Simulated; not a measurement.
# Rh6Mo2, r2SCAN: a self-consistent calculation at fixed positions

Program: an electronic-structure code (development build), plane waves with its own PAW datasets. The cell is a slab in vacuum. It was generated, and needn't be a real material.

## Input

Lengths are in Å, energies in eV and positions fractional. Keys for the starting density, mixing and convergence are left out.

```yaml
crystal:
  lattice:
    - [3.768946, 0.0, 0.0]
    - [0.086252, 3.923353, 0.0]
    - [0.0, 0.0, 22.63756922]
  atoms:
    - { symbol: Rh, position: [0.987933, 0.489911, 0.37852606] }
    - { symbol: Rh, position: [0.97327, 0.468719, 0.54385164] }
    - { symbol: Rh, position: [0.511834, 0.037661, 0.37548201] }
    - { symbol: Rh, position: [0.497698, 0.967589, 0.54448443] }
    - { symbol: Rh, position: [0.506761, 0.469538, 0.45997028] }
    - { symbol: Rh, position: [0.539531, 0.452806, 0.61976698] }
    - { symbol: Mo, position: [0.009035, 0.970475, 0.45753041] }
    - { symbol: Mo, position: [0.978917, 0.963068, 0.62451799] }
kpoints:
  mp_grid: { grid: [5, 5, 1], shift: [0.0, 0.5, 0.0] }
magnetization:
  spin_polarized: false
scf:
  occupations: { method: fermi_dirac }
  lower_state_search: "off"
hamiltonian:
  pseudopotentials: { kind: paw }
  xc: r2scan
efield:
  axis: 3
  dipole_correction: true
basis:
  ecutwfc: 500
```

## Result

- Free energy: -48422.6124 eV per cell, -6052.8266 eV per atom (its zero depends on the PAW datasets)
- Energy extrapolated to zero smearing: -48422.4711 eV per cell
- Valence electrons: 130
- k-points at the start of the run: 13
- Spin: not polarised

Electrons near each atom are the smooth valence density's integral over a sphere (radii in Å: Rh 1.40, Mo 1.40). The spheres may overlap, only waves up to 11 Å⁻¹ are summed, and the values aren't ionic charges.

| Atom | Electrons |
|---|---|
| Rh 1 | 16.32 |
| Rh 2 | 16.67 |
| Rh 3 | 16.29 |
| Rh 4 | 16.63 |
| Rh 5 | 16.57 |
| Rh 6 | 16.53 |
| Mo 7 | 12.70 |
| Mo 8 | 12.56 |

Long-wave Fourier components of the smooth valence density, as the integral over the cell of the density times exp(-iG·r), in electrons:

| h k l | d, Å | Re | Im |
|---|---|---|---|
| 0 0 1 | 22.638 | -108 | -0.87 |
| 0 0 2 | 11.319 | 55.7 | 0.50 |
| 0 0 3 | 7.546 | -1.27 | 1.52 |
| 0 0 4 | 5.659 | -29.1 | -4.41 |
| 0 0 5 | 4.527 | 27.8 | 6.51 |
| 0 1 0 | 3.923 | -6.56 | -5.97 |
| 0 1 1 | 3.866 | 4.08 | 3.32 |
| 0 1 -1 | 3.866 | 7.68 | 5.57 |
| 0 0 6 | 3.773 | -6.75 | -6.41 |
| 1 0 0 | 3.768 | -6.40 | 8.17 |
| 1 0 1 | 3.717 | 3.26 | -7.45 |
| 1 0 -1 | 3.717 | 7.68 | -5.16 |
| 0 1 2 | 3.707 | -1.52 | 0.47 |
| 0 1 -2 | 3.707 | -6.53 | -2.08 |

This state isn't known to be the ground state.
